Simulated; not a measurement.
# GaLi3Ir2, revPBE0: a self-consistent calculation at fixed positions

Program: an electronic-structure code (development build), plane waves with its own PAW datasets. The system is an isolated atom, molecule or cluster in a periodic box.

## Input

Lengths are in Å, energies in eV and positions fractional. Keys for the starting density, mixing and convergence are left out.

```yaml
crystal:
  lattice:
    - [13.366709, 0.0, 0.0]
    - [0.0, 13.488999, 0.0]
    - [0.0, 0.0, 12.380413]
  atoms:
    - { symbol: Ga, position: [0.570406248, 0.545302491, 0.406572934] }
    - { symbol: Li, position: [0.469538535, 0.533113576, 0.592040409] }
    - { symbol: Ir, position: [0.637990535, 0.444678409, 0.609150768], spin: 1 }
    - { symbol: Ir, position: [0.362009465, 0.450896711, 0.432799595], spin: 1 }
    - { symbol: Li, position: [0.405372452, 0.641272486, 0.390849232] }
    - { symbol: Li, position: [0.534412208, 0.358727514, 0.460226987] }
kpoints:
  mp_grid: { grid: [1, 1, 1], shift: [0, 0, 0] }
magnetization:
  spin_polarized: true
scf:
  occupations: { method: fermi_dirac }
hamiltonian:
  pseudopotentials: { kind: paw }
  xc: revpbe0
basis:
  ecutwfc: 420
```

## Result

- Free energy: -28275.9322 eV per cell, -4712.6554 eV per atom (its zero depends on the PAW datasets)
- Energy extrapolated to zero smearing: -28275.9321 eV per cell
- Valence electrons: 56
- k-points at the start of the run: 1
- Spin: collinear
- Total spin moment of the cell: about 2.0 μB

Electrons near each atom are the smooth valence density's integral over a sphere (radii in Å: Ga 1.40, Li 1.40, Ir 1.40). The spheres may overlap, only waves up to 11 Å⁻¹ are summed, and the values aren't ionic charges. The spin moments are the program's own, from other spheres that don't overlap.

| Atom | Electrons | Spin moment, μB |
|---|---|---|
| Ga 1 | 11.65 | -0.12 |
| Li 2 | 2.65 | -0.04 |
| Ir 3 | 15.56 | 1.36 |
| Ir 4 | 15.65 | 0.86 |
| Li 5 | 2.45 | -0.04 |
| Li 6 | 2.63 | -0.04 |

Long-wave Fourier components of the smooth valence density, as its integral over the cell times exp(-iG·r), in electrons:

| h k l | d, Å | Re | Im |
|---|---|---|---|
| 0 1 0 | 13.489 | -50.2 | -6.70 |
| 1 0 0 | 13.367 | -40.8 | 4.06 |
| 0 0 1 | 12.380 | -45.7 | -4.19 |
| 1 1 0 | 9.495 | 36.9 | -0.42 |
| 1 -1 0 | 9.495 | 35.9 | -7.26 |
| 0 1 1 | 9.121 | 44.8 | 9.24 |
| 0 1 -1 | 9.121 | 37.1 | 2.35 |
| 1 0 1 | 9.083 | 23.0 | 2.70 |
| 1 0 -1 | 9.083 | 43.7 | -6.16 |
| 1 1 1 | 7.534 | -23.3 | -0.97 |
| 1 1 -1 | 7.534 | -36.0 | -1.94 |
| 1 -1 1 | 7.534 | -17.7 | -3.11 |
| 1 -1 -1 | 7.534 | -42.1 | 12.6 |
| 0 2 0 | 6.745 | 36.0 | 11.3 |

This state isn't known to be the ground state.
